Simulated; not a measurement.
# I4Cu2Hg, r2SCANh: a self-consistent calculation at fixed positions

Program: an electronic-structure code (development build), plane waves with its own PAW datasets. The cell is strained, with displaced atoms. It was generated, and needn't be a real material.

## Input

Lengths are in Å, energies in eV and positions fractional. Keys for the starting density, mixing and convergence are left out.

```yaml
crystal:
  lattice:
    - [0.000199, 6.03023, 0.002868]
    - [6.021946, 0.000199, 0.035254]
    - [2.975648, 3.012333, -6.032001]
  atoms:
    - { symbol: I, position: [0.363073, 0.388326, 0.768987] }
    - { symbol: I, position: [0.552622, 0.124726, 0.277616] }
    - { symbol: I, position: [0.845249, 0.85808, 0.714492] }
    - { symbol: I, position: [0.14363, 0.579118, 0.259259] }
    - { symbol: Cu, position: [0.68725, 0.236729, 0.509913] }
    - { symbol: Cu, position: [0.271573, 0.81422, 0.436829] }
    - { symbol: Hg, position: [0.958238, 0.973134, 0.043521] }
kpoints:
  mp_grid: { grid: [2, 2, 2], shift: [0, 0, 0] }
magnetization:
  spin_polarized: false
scf:
  occupations: { method: cold, width: 0.019 }
hamiltonian:
  pseudopotentials: { kind: paw }
  xc: r2scanh
basis:
  ecutwfc: 500
```

## Result

The hybrid ran on the mesh above. Its free energy and density were then corrected to a 4×4×3 mesh, by adding the change that an r2SCAN run showed between the two meshes.

- Free energy: -57200.6021 eV per cell, -8171.5146 eV per atom (its zero depends on the PAW datasets)
- Valence electrons: 126
- k-points at the start of the run: 8
- Spin: not polarised

Electrons near each atom are the smooth valence density's integral over a sphere (radii in Å: I 1.40, Cu 1.40, Hg 1.40). The spheres may overlap, only waves up to 11 Å⁻¹ are summed, and the values aren't ionic charges.

| Atom | Electrons |
|---|---|
| I 1 | 15.11 |
| I 2 | 15.44 |
| I 3 | 15.15 |
| I 4 | 15.12 |
| Cu 5 | 18.49 |
| Cu 6 | 18.94 |
| Hg 7 | 18.51 |

Long-wave Fourier components of the smooth valence density, as the integral over the cell of the density times exp(-iG·r), in electrons:

| h k l | d, Å | Re | Im |
|---|---|---|---|
| 0 0 1 | 6.051 | -21.9 | -10.5 |
| 0 1 0 | 5.416 | 20.6 | 0.17 |
| 1 0 0 | 5.399 | 1.49 | -2.31 |
| 1 0 1 | 5.395 | 9.68 | -0.84 |
| 0 1 1 | 5.366 | 7.32 | -3.47 |
| 1 1 1 | 4.261 | -14.9 | -1.54 |
| 1 -1 0 | 4.261 | -13.9 | -5.44 |
| 1 1 0 | 3.499 | 29.6 | 48.7 |
| 1 -1 1 | 3.496 | 39.1 | 54.3 |
| 1 -1 -1 | 3.471 | 47.0 | -33.3 |
| 1 1 2 | 3.469 | 50.1 | -34.2 |
| 0 1 -1 | 3.370 | -0.69 | 8.27 |
| 1 0 -1 | 3.354 | 31.0 | 0.83 |
| 1 0 2 | 3.351 | 28.3 | -3.18 |

This state isn't known to be the ground state.
